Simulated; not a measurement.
# Cu2Ti2Si2, PBE: a self-consistent calculation at fixed positions

Program: an electronic-structure code (development build), plane waves with its own PAW datasets. The cell is a known structure type with other elements put in, then strained and with its atoms displaced. It was generated, and needn't be a real material.

## Input

Lengths are in Å, energies in eV and positions fractional. Keys for the starting density, mixing and convergence are left out.

```yaml
crystal:
  lattice:
    - [3.796632, 0.017663, -0.075045]
    - [-1.883019, 3.37612, 0.037867]
    - [-0.13478, 0.000716, 6.691661]
  atoms:
    - { symbol: Cu, position: [0.329957, 0.645878, 0.252589] }
    - { symbol: Cu, position: [0.688814, 0.295859, 0.776922] }
    - { symbol: Ti, position: [0.010365, 0.047916, 0.007761] }
    - { symbol: Ti, position: [0.060066, 0.034616, 0.482474] }
    - { symbol: Si, position: [0.318302, 0.610433, 0.743565] }
    - { symbol: Si, position: [0.697259, 0.354151, 0.232425] }
kpoints:
  mp_grid: { grid: [5, 5, 3], shift: [0.5, 0.5, 0.0] }
magnetization:
  spin_polarized: false
scf:
  occupations: { method: fermi_dirac }
  lower_state_search: "off"
hamiltonian:
  pseudopotentials: { kind: paw }
  xc: pbe
basis:
  ecutwfc: 420
```

## Result

- Free energy: -19522.8979 eV per cell, -3253.8163 eV per atom (its zero depends on the PAW datasets)
- Energy extrapolated to zero smearing: -19522.8255 eV per cell
- Valence electrons: 70
- k-points at the start of the run: 38
- Spin: not polarised

Electrons near each atom are the smooth valence density's integral over a sphere (radii in Å: Cu 1.40, Ti 1.40, Si 1.40). The spheres may overlap, only waves up to 11 Å⁻¹ are summed, and the values aren't ionic charges.

| Atom | Electrons |
|---|---|
| Cu 1 | 19.29 |
| Cu 2 | 19.22 |
| Ti 3 | 10.95 |
| Ti 4 | 10.81 |
| Si 5 | 3.79 |
| Si 6 | 3.96 |

Long-wave Fourier components of the smooth valence density, as its integral over the cell times exp(-iG·r), in electrons:

| h k l | d, Å | Re | Im |
|---|---|---|---|
| 0 0 1 | 6.688 | 3.00 | -1.93 |
| 0 1 0 | 3.385 | -0.40 | -6.94 |
| 0 0 2 | 3.344 | -16.9 | 6.08 |
| 1 0 0 | 3.323 | 1.10 | -2.61 |
| 1 -1 0 | 3.297 | -3.80 | 5.26 |
| 0 1 1 | 3.021 | 22.8 | 0.19 |
| 0 1 -1 | 3.019 | -24.2 | -6.76 |
| 1 0 -1 | 3.018 | 24.1 | 4.45 |
| 1 -1 -1 | 2.999 | -22.2 | 7.21 |
| 1 0 1 | 2.936 | -24.5 | 5.19 |
| 1 -1 1 | 2.917 | 18.2 | -5.15 |
| 1 0 -2 | 2.399 | 25.3 | -1.37 |
| 1 -1 -2 | 2.390 | 23.7 | -1.07 |
| 0 1 2 | 2.379 | 26.7 | -2.14 |

This state isn't known to be the ground state.
